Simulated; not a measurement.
# Cs2InAgCl6, PBE: a self-consistent calculation at fixed positions

Program: an electronic-structure code (development build), plane waves with its own PAW datasets. The cell matches entry 1546186 of the Crystallography Open Database, at 0.997 times its volume per atom.

## Input

Lengths are in Å, energies in eV and positions fractional. Keys for the starting density, mixing and convergence are left out.

```yaml
crystal:
  lattice:
    - [0.0, 5.230016, 5.230016]
    - [5.230016, 0.0, 5.230016]
    - [5.230016, 5.230016, 0.0]
  atoms:
    - { symbol: Cs, position: [0.25, 0.25, 0.25] }
    - { symbol: Cs, position: [0.75, 0.75, 0.75] }
    - { symbol: In, position: [0.0, 0.0, 0.0] }
    - { symbol: Ag, position: [0.5, 0.5, 0.5] }
    - { symbol: Cl, position: [0.76021, 0.23979, 0.23979] }
    - { symbol: Cl, position: [0.23979, 0.76021, 0.23979] }
    - { symbol: Cl, position: [0.23979, 0.76021, 0.76021] }
    - { symbol: Cl, position: [0.76021, 0.23979, 0.76021] }
    - { symbol: Cl, position: [0.23979, 0.23979, 0.76021] }
    - { symbol: Cl, position: [0.76021, 0.76021, 0.23979] }
kpoints:
  mp_grid: { grid: [3, 3, 3], shift: [0.0, 0.0, 0.0] }
magnetization:
  spin_polarized: false
scf:
  occupations: { method: fermi_dirac }
  lower_state_search: "off"
hamiltonian:
  pseudopotentials: { kind: paw }
  xc: pbe
basis:
  ecutwfc: 420
```

## Result

- Free energy: -31020.7306 eV per cell, -3102.0731 eV per atom (its zero depends on the PAW datasets)
- Energy extrapolated to zero smearing: -31020.7302 eV per cell
- Valence electrons: 92
- k-points at the start of the run: 4
- Spin: not polarised

Electrons near each atom are the smooth valence density's integral over a sphere (radii in Å: Cs 1.40, In 1.40, Ag 1.40, Cl 1.28). The spheres may overlap, only waves up to 11 Å⁻¹ are summed, and the values aren't ionic charges.

| Atom | Electrons |
|---|---|
| Cs 1 | 6.68 |
| Cs 2 | 6.68 |
| In 3 | 11.44 |
| Ag 4 | 17.86 |
| Cl 5 | 6.24 |
| Cl 6 | 6.24 |
| Cl 7 | 6.24 |
| Cl 8 | 6.24 |
| Cl 9 | 6.24 |
| Cl 10 | 6.24 |

Long-wave Fourier components of the smooth valence density, as its integral over the cell times exp(-iG·r), in electrons:

| h k l | d, Å | Re | Im |
|---|---|---|---|
| 0 0 1 | 6.039 | -3.70 | 0.00 |
| 0 1 0 | 6.039 | -3.70 | 0.00 |
| 1 0 0 | 6.039 | -3.70 | 0.00 |
| 1 1 1 | 6.039 | -3.70 | 0.00 |
| 0 1 1 | 5.230 | 26.1 | 0.00 |
| 1 0 1 | 5.230 | 26.1 | 0.00 |
| 1 1 0 | 5.230 | 26.1 | 0.00 |
| 0 1 -1 | 3.698 | 22.6 | 0.00 |
| 1 0 -1 | 3.698 | 22.6 | 0.00 |
| 1 1 2 | 3.698 | 22.6 | 0.00 |
| 1 2 1 | 3.698 | 22.6 | 0.00 |
| 1 -1 0 | 3.698 | 22.6 | 0.00 |
| 2 1 1 | 3.698 | 22.6 | 0.00 |
| 0 1 2 | 3.154 | -5.80 | 0.00 |

This state isn't known to be the ground state.
